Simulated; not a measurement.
# Ti2F4Be2S2, PBE +U: a self-consistent calculation at fixed positions

Program: an electronic-structure code (development build), plane waves with its own PAW datasets. The cell is a stack of two films. It was generated, and needn't be a real material.

## Input

Lengths are in Å, energies in eV and positions fractional. Keys for the starting density, mixing and convergence are left out.

```yaml
crystal:
  lattice:
    - [3.546482, 0.002944, -0.007619]
    - [0.002944, 3.521263, 0.009217]
    - [-0.022751, 0.027522, 10.535171]
  atoms:
    - { symbol: Ti, position: [0.177647, 0.432588, 0.061786], spin: 1.0 }
    - { symbol: Ti, position: [0.682492, 0.932403, 0.321295], spin: 1.0 }
    - { symbol: F, position: [0.188725, 0.951669, 0.195985], spin: 0.0 }
    - { symbol: F, position: [0.715302, 0.421137, 0.458685], spin: 0.0 }
    - { symbol: F, position: [0.699527, 0.446732, 0.192784], spin: 0.0 }
    - { symbol: F, position: [0.209314, 0.924769, 0.455229], spin: 0.0 }
    - { symbol: Be, position: [0.357906, 0.000795, 0.698438], spin: 0.0 }
    - { symbol: Be, position: [0.835849, 0.502431, 0.921625], spin: 0.0 }
    - { symbol: S, position: [0.819396, 0.995007, 0.592632], spin: 0.0 }
    - { symbol: S, position: [0.331205, 0.512366, 0.811442], spin: 0.0 }
kpoints:
  mp_grid: { grid: [5, 5, 2], shift: [0.0, 0.5, 0.0] }
magnetization:
  spin_polarized: true
scf:
  occupations: { method: gaussian, width: 0.0336 }
hamiltonian:
  pseudopotentials: { kind: paw }
  xc: pbe
  hubbard:
    projectors: all-electron-ortho-atomic
    sites: [{ species: Ti, l: d, u: 2.38, j: 0.71 }]
basis:
  ecutwfc: 420
```

## Result

- Free energy: -10220.7008 eV per cell, -1022.0701 eV per atom (its zero depends on the PAW datasets)
- Energy extrapolated to zero smearing: -10220.6993 eV per cell
- Valence electrons: 68
- k-points at the start of the run: 26
- Spin: collinear
- Total spin moment of the cell: about 1.7 μB

Electrons near each atom are the smooth valence density's integral over a sphere (radii in Å: Ti 1.40, F 0.96, Be 1.31, S 1.32). The spheres may overlap, only waves up to 11 Å⁻¹ are summed, and the values aren't ionic charges. The spin moments are the program's own, from other spheres that don't overlap.

| Atom | Electrons | Spin moment, μB |
|---|---|---|
| Ti 1 | 10.92 | 0.83 |
| Ti 2 | 10.70 | 1.15 |
| F 3 | 6.75 | 0.01 |
| F 4 | 6.69 | -0.12 |
| F 5 | 6.75 | 0.01 |
| F 6 | 6.72 | -0.06 |
| Be 7 | 2.41 | -0.02 |
| Be 8 | 2.48 | 0.01 |
| S 9 | 5.36 | -0.43 |
| S 10 | 5.52 | -0.03 |

Long-wave Fourier components of the smooth valence density, as its integral over the cell times exp(-iG·r), in electrons:

| h k l | d, Å | Re | Im |
|---|---|---|---|
| 0 0 1 | 10.535 | -4.54 | -20.2 |
| 0 0 2 | 5.268 | 0.56 | -1.56 |
| 1 0 0 | 3.546 | 0.54 | 0.49 |
| 0 1 0 | 3.521 | -0.11 | 0.05 |
| 0 0 3 | 3.512 | -8.46 | -6.12 |
| 1 0 -1 | 3.365 | -1.52 | -12.3 |
| 1 0 1 | 3.357 | 8.39 | -11.7 |
| 0 1 1 | 3.345 | -13.2 | -9.09 |
| 0 1 -1 | 3.334 | -15.7 | 0.35 |
| 1 0 -2 | 2.948 | 11.7 | 0.46 |
| 1 0 2 | 2.936 | -0.40 | -11.3 |
| 0 1 2 | 2.934 | -11.8 | 1.07 |
| 0 1 -2 | 2.920 | -2.53 | -9.21 |
| 0 0 4 | 2.634 | 3.81 | 3.36 |

This state isn't known to be the ground state.
